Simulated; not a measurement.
# NbIr3, a composed functional: a self-consistent calculation at fixed positions

Program: an electronic-structure code (development build), plane waves with its own PAW datasets. The cell is a known structure type with other elements put in, then strained and with its atoms displaced. It was generated, and needn't be a real material.

## Input

Lengths are in Å, energies in eV and positions fractional. Keys for the starting density, mixing and convergence are left out.

```yaml
crystal:
  lattice:
    - [-0.033483, 3.823224, 0.067944]
    - [3.949979, -0.033483, 0.029121]
    - [1.928443, 1.825331, -4.053433]
  atoms:
    - { symbol: Nb, position: [0.986115, 0.032383, 0.978222] }
    - { symbol: Ir, position: [0.509014, 0.484067, 0.018954] }
    - { symbol: Ir, position: [0.691956, 0.246313, 0.505489] }
    - { symbol: Ir, position: [0.244766, 0.711359, 0.535761] }
kpoints:
  mp_grid: { grid: [5, 5, 5], shift: [0.0, 0.0, 0.5] }
magnetization:
  spin_polarized: false
scf:
  occupations: { method: fermi_dirac, width: 0.0377 }
  lower_state_search: "off"
hamiltonian:
  pseudopotentials: { kind: paw }
  xc:
    exchange: { pbe: { weight: 1.0, kappa: 0.509, mu: 0.1577 } }
    correlation: lda
basis:
  ecutwfc: 420
```

## Result

- Free energy: -40315.7304 eV per cell, -10078.9326 eV per atom (its zero depends on the PAW datasets)
- Energy extrapolated to zero smearing: -40315.7217 eV per cell
- Valence electrons: 64
- k-points at the start of the run: 63
- Spin: not polarised

Electrons near each atom are the smooth valence density's integral over a sphere (radii in Å: Nb 1.40, Ir 1.40). The spheres may overlap, only waves up to 11 Å⁻¹ are summed, and the values aren't ionic charges.

| Atom | Electrons |
|---|---|
| Nb 1 | 11.58 |
| Ir 2 | 16.19 |
| Ir 3 | 16.23 |
| Ir 4 | 16.20 |

Long-wave Fourier components of the smooth valence density, as its integral over the cell times exp(-iG·r), in electrons:

| h k l | d, Å | Re | Im |
|---|---|---|---|
| 0 0 1 | 4.100 | -3.54 | 3.00 |
| 0 1 0 | 3.579 | -6.13 | -3.15 |
| 0 1 1 | 3.537 | -3.16 | -0.33 |
| 1 0 0 | 3.511 | -7.16 | 0.61 |
| 1 0 1 | 3.418 | 2.34 | 4.11 |
| 1 -1 0 | 2.771 | -2.63 | -0.81 |
| 1 1 1 | 2.722 | -2.39 | -4.16 |
| 1 -1 -1 | 2.311 | 25.8 | 3.21 |
| 1 1 0 | 2.306 | 25.4 | 4.43 |
| 1 -1 1 | 2.280 | 24.2 | -0.84 |
| 0 1 -1 | 2.264 | 0.25 | -2.37 |
| 1 0 -1 | 2.261 | -1.49 | -0.30 |
| 1 1 2 | 2.232 | 24.4 | 0.34 |
| 0 1 2 | 2.232 | -1.25 | 1.12 |

This state isn't known to be the ground state.
